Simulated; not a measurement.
# Nb5Ni4P4, PBE: a self-consistent calculation at fixed positions

Program: an electronic-structure code (development build), plane waves with its own PAW datasets. The cell is strained, with displaced atoms. It was generated, and needn't be a real material.

## Input

Lengths are in Å, energies in eV and positions fractional. Keys for the starting density, mixing and convergence are left out.

```yaml
crystal:
  lattice:
    - [-0.06625, -0.042822, 3.498979]
    - [4.911295, -4.826521, 1.716483]
    - [4.939038, 4.788014, -1.903156]
  atoms:
    - { symbol: Nb, position: [0.552576, 0.003512, 0.02534] }
    - { symbol: Nb, position: [0.176272, 0.076588, 0.298911] }
    - { symbol: Nb, position: [0.195583, 0.678901, 0.065605] }
    - { symbol: Nb, position: [0.904657, 0.931452, 0.703656] }
    - { symbol: Nb, position: [0.781392, 0.32966, 0.910383] }
    - { symbol: Ni, position: [0.369488, 0.675391, 0.475302] }
    - { symbol: Ni, position: [0.067677, 0.505518, 0.702573] }
    - { symbol: Ni, position: [0.645038, 0.31031, 0.503595] }
    - { symbol: Ni, position: [0.996606, 0.454714, 0.325001] }
    - { symbol: P, position: [0.31111, 0.200523, 0.707483] }
    - { symbol: P, position: [0.445087, 0.340369, 0.237333] }
    - { symbol: P, position: [0.74632, 0.818061, 0.338635] }
    - { symbol: P, position: [0.565574, 0.681928, 0.80904] }
kpoints:
  mp_grid: { grid: [6, 3, 3], shift: [0.5, 0.5, 0.5] }
magnetization:
  spin_polarized: false
scf:
  occupations: { method: fermi_dirac }
  lower_state_search: "off"
hamiltonian:
  pseudopotentials: { kind: paw }
  xc: pbe
basis:
  ecutwfc: 420
```

## Result

- Free energy: -49148.7927 eV per cell, -3780.6764 eV per atom (its zero depends on the PAW datasets)
- Energy extrapolated to zero smearing: -49148.6878 eV per cell
- Valence electrons: 157
- k-points at the start of the run: 27
- Spin: not polarised

Electrons near each atom are the smooth valence density's integral over a sphere (radii in Å: Nb 1.40, Ni 1.38, P 1.39). The spheres may overlap, only waves up to 11 Å⁻¹ are summed, and the values aren't ionic charges.

| Atom | Electrons |
|---|---|
| Nb 1 | 11.90 |
| Nb 2 | 11.86 |
| Nb 3 | 11.63 |
| Nb 4 | 11.59 |
| Nb 5 | 11.80 |
| Ni 6 | 18.33 |
| Ni 7 | 18.53 |
| Ni 8 | 18.83 |
| Ni 9 | 18.81 |
| P 10 | 5.66 |
| P 11 | 6.92 |
| P 12 | 5.43 |
| P 13 | 5.50 |

Long-wave Fourier components of the smooth valence density, as its integral over the cell times exp(-iG·r), in electrons:

| h k l | d, Å | Re | Im |
|---|---|---|---|
| 0 1 0 | 6.892 | -26.7 | -5.22 |
| 0 0 1 | 6.832 | -23.3 | -1.18 |
| 0 1 1 | 4.922 | 17.6 | 1.11 |
| 0 1 -1 | 4.785 | 21.9 | 6.05 |
| 0 2 0 | 3.446 | 10.0 | 5.56 |
| 0 0 2 | 3.416 | 4.02 | 8.61 |
| 1 0 -1 | 3.335 | 12.0 | -0.86 |
| 1 1 -1 | 3.311 | 0.21 | -0.49 |
| 1 0 0 | 3.258 | 10.3 | -4.24 |
| 1 1 0 | 3.256 | 5.10 | 5.03 |
| 0 2 1 | 3.112 | 1.57 | -0.45 |
| 0 1 2 | 3.096 | 10.6 | -3.89 |
| 0 2 -1 | 3.042 | 11.5 | -4.78 |
| 0 1 -2 | 3.027 | -7.00 | 11.1 |

This state isn't known to be the ground state.
